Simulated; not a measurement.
# Sn4Mo8, a composed functional: a self-consistent calculation at fixed positions

Program: an electronic-structure code (development build), plane waves with its own PAW datasets. The cell is a slab in vacuum. It was generated, and needn't be a real material.

## Input

Lengths are in Å, energies in eV and positions fractional. Keys for the starting density, mixing and convergence are left out.

```yaml
crystal:
  lattice:
    - [5.917138, 0.0, 0.0]
    - [-0.137605, -11.072955, 0.0]
    - [0.0, 0.0, 15.455141]
  atoms:
    - { symbol: Sn, position: [0.386077, 0.088157, 0.150321] }
    - { symbol: Sn, position: [0.626932, 0.91403, 0.056194] }
    - { symbol: Sn, position: [0.108471, 0.637448, 0.060864] }
    - { symbol: Sn, position: [0.873946, 0.405921, 0.159321] }
    - { symbol: Mo, position: [0.862126, 0.059777, 0.149245] }
    - { symbol: Mo, position: [0.137281, 0.922628, 0.053988] }
    - { symbol: Mo, position: [0.720853, 0.571913, 0.059383] }
    - { symbol: Mo, position: [0.311502, 0.452209, 0.168857] }
    - { symbol: Mo, position: [0.340418, 0.720406, 0.159165] }
    - { symbol: Mo, position: [0.614303, 0.282464, 0.055306] }
    - { symbol: Mo, position: [0.18399, 0.193528, 0.038312] }
    - { symbol: Mo, position: [0.871879, 0.779794, 0.163386] }
kpoints:
  mp_grid: { grid: [3, 2, 1], shift: [0.5, 0.5, 0.0] }
magnetization:
  spin_polarized: false
scf:
  occupations: { method: fermi_dirac }
  lower_state_search: "off"
hamiltonian:
  pseudopotentials: { kind: paw }
  xc: { exchange: b88, correlation: vwn5 }
basis:
  ecutwfc: 420
```

## Result

- Free energy: -64532.6471 eV per cell, -5377.7206 eV per atom (its zero depends on the PAW datasets)
- Energy extrapolated to zero smearing: -64532.2834 eV per cell
- Valence electrons: 168
- k-points at the start of the run: 3
- Spin: not polarised

Electrons near each atom are the smooth valence density's integral over a sphere (radii in Å: Sn 1.40, Mo 1.40). The spheres may overlap, only waves up to 11 Å⁻¹ are summed, and the values aren't ionic charges.

| Atom | Electrons |
|---|---|
| Sn 1 | 12.57 |
| Sn 2 | 12.48 |
| Sn 3 | 12.94 |
| Sn 4 | 12.49 |
| Mo 5 | 12.53 |
| Mo 6 | 12.52 |
| Mo 7 | 12.61 |
| Mo 8 | 12.33 |
| Mo 9 | 12.71 |
| Mo 10 | 12.43 |
| Mo 11 | 12.54 |
| Mo 12 | 12.55 |

Long-wave Fourier components of the smooth valence density, as its integral over the cell times exp(-iG·r), in electrons:

| h k l | d, Å | Re | Im |
|---|---|---|---|
| 0 0 1 | 15.455 | 122 | -95.9 |
| 0 1 0 | 11.073 | 4.43 | 6.44 |
| 0 1 1 | 9.001 | 11.8 | 4.34 |
| 0 1 -1 | 9.001 | 0.54 | 2.84 |
| 0 0 2 | 7.728 | 28.1 | -117 |
| 0 1 2 | 6.337 | 14.5 | -4.30 |
| 0 1 -2 | 6.337 | 1.43 | 0.67 |
| 1 0 0 | 5.917 | 6.76 | -2.12 |
| 0 2 0 | 5.537 | 4.26 | -4.79 |
| 1 0 1 | 5.526 | 3.45 | -4.90 |
| 1 0 -1 | 5.526 | 5.70 | 3.33 |
| 1 -1 0 | 5.246 | -1.67 | -12.5 |
| 0 2 1 | 5.212 | 0.46 | -10.3 |
| 0 2 -1 | 5.212 | 2.70 | -0.23 |

This state isn't known to be the ground state.
